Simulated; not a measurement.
# Au2Ag2Te8Se, r2SCAN: a self-consistent calculation at fixed positions

Program: an electronic-structure code (development build), plane waves with its own PAW datasets. The cell is a crystal's, with a point defect. It was generated, and needn't be a real material.

## Input

Lengths are in Å, energies in eV and positions fractional. Keys for the starting density, mixing and convergence are left out.

```yaml
crystal:
  lattice:
    - [-3.190285, 0.011411, 8.566746]
    - [0.006188, 4.601839, 0.008438]
    - [-9.250826, -0.012368, 0.010618]
  atoms:
    - { symbol: Au, position: [0.995106, 0.001838, 0.016751] }
    - { symbol: Au, position: [0.505533, 0.995855, 0.498864] }
    - { symbol: Ag, position: [0.249336, 0.534972, 0.238092] }
    - { symbol: Ag, position: [0.7676, 0.512525, 0.744748] }
    - { symbol: Te, position: [0.995606, 0.032166, 0.701751] }
    - { symbol: Te, position: [0.503719, 0.039192, 0.793611] }
    - { symbol: Te, position: [0.010589, 0.952976, 0.292599] }
    - { symbol: Te, position: [0.491273, 0.971254, 0.201652] }
    - { symbol: Te, position: [0.250506, 0.414837, 0.956747] }
    - { symbol: Te, position: [0.265906, 0.404273, 0.542823] }
    - { symbol: Te, position: [0.773951, 0.570254, 0.037153] }
    - { symbol: Te, position: [0.734774, 0.615995, 0.44474] }
    - { symbol: Se, position: [0.023015, 0.636891, 0.483652] }
kpoints:
  mp_grid: { grid: [2, 4, 2], shift: [0.5, 0.5, 0.0] }
magnetization:
  spin_polarized: false
scf:
  occupations: { method: gaussian, width: 0.0115 }
  lower_state_search: "off"
hamiltonian:
  pseudopotentials: { kind: paw }
  xc: r2scan
basis:
  ecutwfc: 500
```

## Result

- Free energy: -102968.1366 eV per cell, -7920.6259 eV per atom (its zero depends on the PAW datasets)
- Energy extrapolated to zero smearing: -102968.1363 eV per cell
- Valence electrons: 220
- k-points at the start of the run: 8
- Spin: not polarised

Electrons near each atom are the smooth valence density's integral over a sphere (radii in Å: Au 1.40, Ag 1.40, Te 1.40, Se 1.40). The spheres may overlap, only waves up to 11 Å⁻¹ are summed, and the values aren't ionic charges.

| Atom | Electrons |
|---|---|
| Au 1 | 17.83 |
| Au 2 | 17.87 |
| Ag 3 | 18.16 |
| Ag 4 | 18.02 |
| Te 5 | 14.05 |
| Te 6 | 14.01 |
| Te 7 | 14.27 |
| Te 8 | 13.97 |
| Te 9 | 14.03 |
| Te 10 | 14.05 |
| Te 11 | 13.99 |
| Te 12 | 14.10 |
| Se 13 | 15.40 |

Long-wave Fourier components of the smooth valence density, as its integral over the cell times exp(-iG·r), in electrons:

| h k l | d, Å | Re | Im |
|---|---|---|---|
| 0 0 1 | 8.665 | -13.7 | -4.07 |
| 1 0 0 | 8.563 | 16.2 | -2.30 |
| 1 0 1 | 7.555 | -13.2 | -1.54 |
| 1 0 -1 | 5.242 | 28.4 | 2.21 |
| 0 1 0 | 4.602 | -2.39 | 15.5 |
| 1 0 2 | 4.563 | 7.32 | -2.91 |
| 2 0 1 | 4.518 | -18.3 | 7.27 |
| 0 0 2 | 4.333 | 11.7 | -2.55 |
| 2 0 0 | 4.282 | 12.3 | 2.97 |
| 0 1 -1 | 4.071 | -15.0 | -11.1 |
| 1 1 0 | 4.060 | -30.8 | 13.2 |
| 0 1 1 | 4.058 | 25.4 | -12.8 |
| 1 -1 0 | 4.047 | 11.0 | -9.90 |
| 1 -1 1 | 3.930 | 34.5 | 9.83 |

This state isn't known to be the ground state.
